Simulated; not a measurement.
# F6YCs2Na, BLYP: a self-consistent calculation at fixed positions

Program: an electronic-structure code (development build), plane waves with its own PAW datasets. The cell is strained, with displaced atoms. It was generated, and needn't be a real material.

## Input

Lengths are in Å, energies in eV and positions fractional. Keys for the starting density, mixing and convergence are left out.

```yaml
crystal:
  lattice:
    - [0.103729, 4.533661, 4.63909]
    - [4.640019, -0.054856, 4.797675]
    - [4.294926, 4.347153, 0.290237]
  atoms:
    - { symbol: F, position: [0.753599, 0.257731, 0.246032] }
    - { symbol: F, position: [0.259249, 0.725835, 0.282361] }
    - { symbol: F, position: [0.227871, 0.756113, 0.76687] }
    - { symbol: F, position: [0.736523, 0.24732, 0.76717] }
    - { symbol: F, position: [0.250733, 0.258572, 0.744019] }
    - { symbol: F, position: [0.761517, 0.753576, 0.250094] }
    - { symbol: "Y", position: [0.014064, 0.974847, 0.988394] }
    - { symbol: Cs, position: [0.265459, 0.241073, 0.232678] }
    - { symbol: Cs, position: [0.765345, 0.749394, 0.722843] }
    - { symbol: Na, position: [0.51924, 0.474982, 0.509596] }
kpoints:
  mp_grid: { grid: [4, 4, 4], shift: [0.5, 0.0, 0.5] }
magnetization:
  spin_polarized: false
scf:
  occupations: { method: gaussian, width: 0.0206 }
  lower_state_search: "off"
hamiltonian:
  pseudopotentials: { kind: paw }
  xc: blyp
basis:
  ecutwfc: 420
```

## Result

- Free energy: -21610.4573 eV per cell, -2161.0457 eV per atom (its zero depends on the PAW datasets)
- Energy extrapolated to zero smearing: -21610.4573 eV per cell
- Valence electrons: 80
- k-points at the start of the run: 32
- Spin: not polarised

Electrons near each atom are the smooth valence density's integral over a sphere (radii in Å: F 0.96, Y 1.40, Cs 1.40, Na 1.40). The spheres may overlap, only waves up to 11 Å⁻¹ are summed, and the values aren't ionic charges.

| Atom | Electrons |
|---|---|
| F 1 | 6.70 |
| F 2 | 6.69 |
| F 3 | 6.77 |
| F 4 | 6.72 |
| F 5 | 6.69 |
| F 6 | 6.72 |
| Y 7 | 9.06 |
| Cs 8 | 6.71 |
| Cs 9 | 6.71 |
| Na 10 | 8.61 |

Long-wave Fourier components of the smooth valence density, as its integral over the cell times exp(-iG·r), in electrons:

| h k l | d, Å | Re | Im |
|---|---|---|---|
| 0 1 0 | 5.390 | -0.69 | -0.13 |
| 1 1 1 | 5.295 | -0.35 | 1.18 |
| 1 0 0 | 5.142 | 0.65 | 0.32 |
| 0 0 1 | 4.860 | -0.45 | 0.94 |
| 1 1 0 | 4.554 | 17.1 | 3.94 |
| 1 0 1 | 4.461 | 17.3 | -0.12 |
| 0 1 1 | 4.394 | 17.2 | 0.55 |
| 1 2 1 | 3.335 | 8.08 | 5.66 |
| 2 1 1 | 3.241 | 7.99 | 1.17 |
| 1 -1 0 | 3.223 | 7.61 | -4.48 |
| 0 1 -1 | 3.135 | 7.64 | -0.84 |
| 1 1 2 | 3.046 | 7.12 | 4.55 |
| 1 0 -1 | 3.014 | 6.75 | -1.24 |
| 2 2 1 | 2.824 | -3.91 | 1.04 |

This state isn't known to be the ground state.
